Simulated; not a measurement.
# La2O6Mn2, PBE: a self-consistent calculation at fixed positions

Program: an electronic-structure code (development build), plane waves with its own PAW datasets. The cell matches entry 1531526 of the Crystallography Open Database, at 0.997 times its volume per atom.

## Input

Lengths are in Å, energies in eV and positions fractional. Keys for the starting density, mixing and convergence are left out.

```yaml
crystal:
  lattice:
    - [2.74733425, 1.58616999, 4.42039727]
    - [-2.74733425, 1.58616999, 4.42039727]
    - [0.0, -3.17234997, 4.42039727]
  atoms:
    - { symbol: La, position: [0.75, 0.75, 0.75] }
    - { symbol: La, position: [0.25, 0.25, 0.25] }
    - { symbol: O, position: [0.8067, 0.6933, 0.25] }
    - { symbol: O, position: [0.25, 0.8067, 0.6933] }
    - { symbol: O, position: [0.6933, 0.25, 0.8067] }
    - { symbol: O, position: [0.1933, 0.3067, 0.75] }
    - { symbol: O, position: [0.75, 0.1933, 0.3067] }
    - { symbol: O, position: [0.3067, 0.75, 0.1933] }
    - { symbol: Mn, position: [0.0, 0.0, 0.0] }
    - { symbol: Mn, position: [0.5, 0.5, 0.5] }
kpoints:
  mp_grid: { grid: [4, 4, 4], shift: [0.5, 0.5, 0.5] }
magnetization:
  spin_polarized: true
scf:
  occupations: { method: fermi_dirac }
hamiltonian:
  pseudopotentials: { kind: paw }
  xc: pbe
basis:
  ecutwfc: 420
```

## Result

- Free energy: -23713.6828 eV per cell, -2371.3683 eV per atom (its zero depends on the PAW datasets)
- Energy extrapolated to zero smearing: -23713.6437 eV per cell
- Valence electrons: 88
- k-points at the start of the run: 10
- Spin: collinear
- Total spin moment of the cell: about 7.4 μB

Electrons near each atom are the smooth valence density's integral over a sphere (radii in Å: La 1.40, O 0.95, Mn 1.40). The spheres may overlap, only waves up to 11 Å⁻¹ are summed, and the values aren't ionic charges. The spin moments are the program's own, from other spheres that don't overlap.

| Atom | Electrons | Spin moment, μB |
|---|---|---|
| La 1 | 8.21 | 0.01 |
| La 2 | 8.21 | 0.01 |
| O 3 | 5.73 | 0.06 |
| O 4 | 5.73 | 0.06 |
| O 5 | 5.73 | 0.06 |
| O 6 | 5.73 | 0.06 |
| O 7 | 5.73 | 0.06 |
| O 8 | 5.73 | 0.06 |
| Mn 9 | 15.45 | 2.99 |
| Mn 10 | 15.45 | 2.99 |

Long-wave Fourier components of the smooth valence density, as its integral over the cell times exp(-iG·r), in electrons:

| h k l | d, Å | Re | Im |
|---|---|---|---|
| 0 1 1 | 3.866 | 20.8 | 0.00 |
| 1 0 1 | 3.866 | 20.8 | 0.00 |
| 1 1 0 | 3.866 | 20.8 | 0.00 |
| 1 0 -1 | 2.747 | 16.8 | 0.00 |
| 1 -1 0 | 2.747 | 16.8 | 0.00 |
| 0 1 -1 | 2.747 | 16.8 | 0.00 |
| 1 1 2 | 2.720 | 18.7 | 0.00 |
| 2 1 1 | 2.720 | 18.7 | 0.00 |
| 1 2 1 | 2.720 | 18.7 | 0.00 |
| 0 1 2 | 2.333 | 9.95 | 0.00 |
| 1 0 2 | 2.333 | -9.95 | 0.00 |
| 2 0 1 | 2.333 | 9.95 | 0.00 |
| 2 1 0 | 2.333 | -9.95 | 0.00 |
| 0 2 1 | 2.333 | -9.95 | 0.00 |

This state isn't known to be the ground state.
